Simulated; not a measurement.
# In5IrYb, PBE: a self-consistent calculation at fixed positions

Program: an electronic-structure code (development build), plane waves with its own PAW datasets. The cell is strained, with displaced atoms. It was generated, and needn't be a real material.

## Input

Lengths are in Å, energies in eV and positions fractional. Keys for the starting density, mixing and convergence are left out.

```yaml
crystal:
  lattice:
    - [4.54573, -0.030058, 0.058011]
    - [-0.030058, 4.514864, 0.040721]
    - [0.092952, 0.065248, 7.510473]
  atoms:
    - { symbol: In, position: [0.501443, 0.540662, 0.010678] }
    - { symbol: Ir, position: [0.035351, 0.03602, 0.468356] }
    - { symbol: In, position: [0.479156, 0.953281, 0.315574] }
    - { symbol: In, position: [0.975034, 0.472977, 0.285824] }
    - { symbol: In, position: [0.521005, 0.947524, 0.726229] }
    - { symbol: In, position: [0.956646, 0.495326, 0.708546] }
    - { symbol: Yb, position: [0.004535, 0.021595, 0.010591] }
kpoints:
  mp_grid: { grid: [4, 4, 3], shift: [0.5, 0.5, 0.5] }
magnetization:
  spin_polarized: false
scf:
  occupations: { method: fermi_dirac }
  lower_state_search: "off"
hamiltonian:
  pseudopotentials: { kind: paw }
  xc: pbe
basis:
  ecutwfc: 420
```

## Result

- Free energy: -53719.8307 eV per cell, -7674.2615 eV per atom (its zero depends on the PAW datasets)
- Energy extrapolated to zero smearing: -53719.7628 eV per cell
- Valence electrons: 106
- k-points at the start of the run: 24
- Spin: not polarised

Electrons near each atom are the smooth valence density's integral over a sphere (radii in Å: In 1.40, Ir 1.40, Yb 1.40). The spheres may overlap, only waves up to 11 Å⁻¹ are summed, and the values aren't ionic charges.

| Atom | Electrons |
|---|---|
| In 1 | 11.61 |
| Ir 2 | 16.21 |
| In 3 | 11.79 |
| In 4 | 11.75 |
| In 5 | 11.55 |
| In 6 | 11.52 |
| Yb 7 | 22.16 |

Long-wave Fourier components of the smooth valence density, as the integral over the cell of the density times exp(-iG·r), in electrons:

| h k l | d, Å | Re | Im |
|---|---|---|---|
| 0 0 1 | 7.508 | 6.59 | -4.61 |
| 1 0 0 | 4.544 | 22.7 | 0.77 |
| 0 1 0 | 4.514 | 22.2 | 0.90 |
| 1 0 1 | 3.932 | -5.50 | -2.41 |
| 0 1 1 | 3.900 | -4.90 | -1.11 |
| 1 0 -1 | 3.845 | 2.28 | 5.57 |
| 0 1 -1 | 3.838 | -0.21 | 3.97 |
| 0 0 2 | 3.754 | 7.86 | 4.41 |
| 1 -1 0 | 3.225 | 4.54 | 6.88 |
| 1 1 0 | 3.181 | 3.74 | -19.2 |
| 1 -1 1 | 2.968 | 21.1 | -0.12 |
| 1 1 1 | 2.961 | 19.0 | -2.17 |
| 1 -1 -1 | 2.957 | 21.2 | 6.09 |
| 1 0 2 | 2.931 | 18.9 | -6.48 |

This state isn't known to be the ground state.
